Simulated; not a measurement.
# BiAgCs2Br6, PBE: a self-consistent calculation at fixed positions

Program: an electronic-structure code (development build), plane waves with its own PAW datasets. The cell is strained, with displaced atoms. It was generated, and needn't be a real material.

## Input

Lengths are in Å, energies in eV and positions fractional. Keys for the starting density, mixing and convergence are left out.

```yaml
crystal:
  lattice:
    - [-0.008037, 5.661811, 5.669737]
    - [5.651167, 0.007904, 5.653795]
    - [5.658195, 5.652898, 0.000876]
  atoms:
    - { symbol: Bi, position: [0.000858, 0.003833, 0.000799] }
    - { symbol: Ag, position: [0.503871, 0.497234, 0.501301] }
    - { symbol: Cs, position: [0.257219, 0.245702, 0.247032] }
    - { symbol: Cs, position: [0.744185, 0.756607, 0.754791] }
    - { symbol: Br, position: [0.252265, 0.742894, 0.251979] }
    - { symbol: Br, position: [0.25708, 0.747574, 0.738526] }
    - { symbol: Br, position: [0.740065, 0.253573, 0.750534] }
    - { symbol: Br, position: [0.745198, 0.254051, 0.251104] }
    - { symbol: Br, position: [0.251835, 0.247298, 0.750659] }
    - { symbol: Br, position: [0.750522, 0.748742, 0.250964] }
kpoints:
  mp_grid: { grid: [3, 3, 3], shift: [0.0, 0.5, 0.5] }
magnetization:
  spin_polarized: false
scf:
  occupations: { method: fermi_dirac }
  lower_state_search: "off"
hamiltonian:
  pseudopotentials: { kind: paw }
  xc: pbe
basis:
  ecutwfc: 420
```

## Result

- Free energy: -48039.1046 eV per cell, -4803.9105 eV per atom (its zero depends on the PAW datasets)
- Energy extrapolated to zero smearing: -48039.1045 eV per cell
- Valence electrons: 94
- k-points at the start of the run: 14
- Spin: not polarised

Electrons near each atom are the smooth valence density's integral over a sphere (radii in Å: Bi 1.40, Ag 1.40, Cs 1.40, Br 1.40). The spheres may overlap, only waves up to 11 Å⁻¹ are summed, and the values aren't ionic charges.

| Atom | Electrons |
|---|---|
| Bi 1 | 12.59 |
| Ag 2 | 17.90 |
| Cs 3 | 6.67 |
| Cs 4 | 6.67 |
| Br 5 | 6.07 |
| Br 6 | 6.07 |
| Br 7 | 6.08 |
| Br 8 | 6.08 |
| Br 9 | 6.08 |
| Br 10 | 6.08 |

Long-wave Fourier components of the smooth valence density, as its integral over the cell times exp(-iG·r), in electrons:

| h k l | d, Å | Re | Im |
|---|---|---|---|
| 1 0 0 | 6.546 | -6.09 | 0.35 |
| 1 1 1 | 6.533 | -5.20 | -0.13 |
| 0 0 1 | 6.532 | -4.79 | 0.07 |
| 0 1 0 | 6.521 | -4.70 | -0.58 |
| 1 1 0 | 5.661 | 27.1 | -0.12 |
| 0 1 1 | 5.659 | 27.1 | -0.22 |
| 1 0 1 | 5.653 | 27.1 | -0.58 |
| 1 0 -1 | 4.008 | 25.4 | 0.41 |
| 2 1 1 | 4.006 | 25.4 | -1.46 |
| 1 -1 0 | 4.000 | 25.4 | -0.67 |
| 1 1 2 | 3.999 | 25.4 | -1.63 |
| 1 2 1 | 3.997 | 25.4 | -0.69 |
| 0 1 -1 | 3.994 | 25.4 | -0.46 |
| 2 1 0 | 3.419 | -5.22 | 0.11 |

This state isn't known to be the ground state.
